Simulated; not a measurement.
# TbRhIn5, a composed functional: a self-consistent calculation at fixed positions

Program: an electronic-structure code (development build), plane waves with its own PAW datasets. The cell is strained, with displaced atoms. It was generated, and needn't be a real material.

## Input

Lengths are in Å, energies in eV and positions fractional. Keys for the starting density, mixing and convergence are left out.

```yaml
crystal:
  lattice:
    - [4.462402, 0.004713, 0.00413]
    - [0.004713, 4.463382, 0.010336]
    - [0.006677, 0.016711, 7.225913]
  atoms:
    - { symbol: Tb, position: [0.977217, 0.958138, 0.037716] }
    - { symbol: Rh, position: [0.008406, 0.043858, 0.484348] }
    - { symbol: In, position: [0.512712, 0.518016, 0.004049] }
    - { symbol: In, position: [0.015112, 0.486691, 0.334224] }
    - { symbol: In, position: [0.474142, 0.00289, 0.267509] }
    - { symbol: In, position: [0.98454, 0.511656, 0.72966] }
    - { symbol: In, position: [0.453632, 0.089426, 0.740652] }
kpoints:
  mp_grid: { grid: [4, 4, 3], shift: [0.5, 0.0, 0.0] }
magnetization:
  spin_polarized: false
scf:
  occupations: { method: fermi_dirac, width: 0.0171 }
hamiltonian:
  pseudopotentials: { kind: paw }
  xc: { exchange: r2scan, correlation: pbe }
basis:
  ecutwfc: 500
```

## Result

- Free energy: -44422.9778 eV per cell, -6346.1397 eV per atom (its zero depends on the PAW datasets)
- Energy extrapolated to zero smearing: -44422.9761 eV per cell
- Valence electrons: 101
- k-points at the start of the run: 24
- Spin: not polarised

Electrons near each atom are the smooth valence density's integral over a sphere (radii in Å: Tb 1.40, Rh 1.40, In 1.40). The spheres may overlap, only waves up to 11 Å⁻¹ are summed, and the values aren't ionic charges.

| Atom | Electrons |
|---|---|
| Tb 1 | 17.09 |
| Rh 2 | 16.61 |
| In 3 | 11.72 |
| In 4 | 11.87 |
| In 5 | 11.73 |
| In 6 | 11.62 |
| In 7 | 11.59 |

Long-wave Fourier components of the smooth valence density, as the integral over the cell of the density times exp(-iG·r), in electrons:

| h k l | d, Å | Re | Im |
|---|---|---|---|
| 0 0 1 | 7.226 | 3.37 | -4.35 |
| 0 1 0 | 4.463 | 16.2 | -4.30 |
| 1 0 0 | 4.462 | 18.9 | -2.23 |
| 0 1 1 | 3.805 | -0.37 | 1.95 |
| 1 0 1 | 3.800 | -12.9 | 1.12 |
| 1 0 -1 | 3.794 | -12.8 | 6.75 |
| 0 1 -1 | 3.789 | -8.02 | 15.2 |
| 0 0 2 | 3.613 | 2.67 | 2.24 |
| 1 1 0 | 3.159 | -1.86 | 0.47 |
| 1 -1 0 | 3.152 | 2.22 | -6.00 |
| 1 1 1 | 2.899 | 11.1 | 1.97 |
| 1 -1 -1 | 2.892 | 7.12 | -1.04 |
| 1 1 -1 | 2.890 | 15.2 | 10.7 |
| 1 -1 1 | 2.887 | 20.0 | -5.81 |

This state isn't known to be the ground state. Spin polarisation was switched off, and a magnetic state may lie much lower.
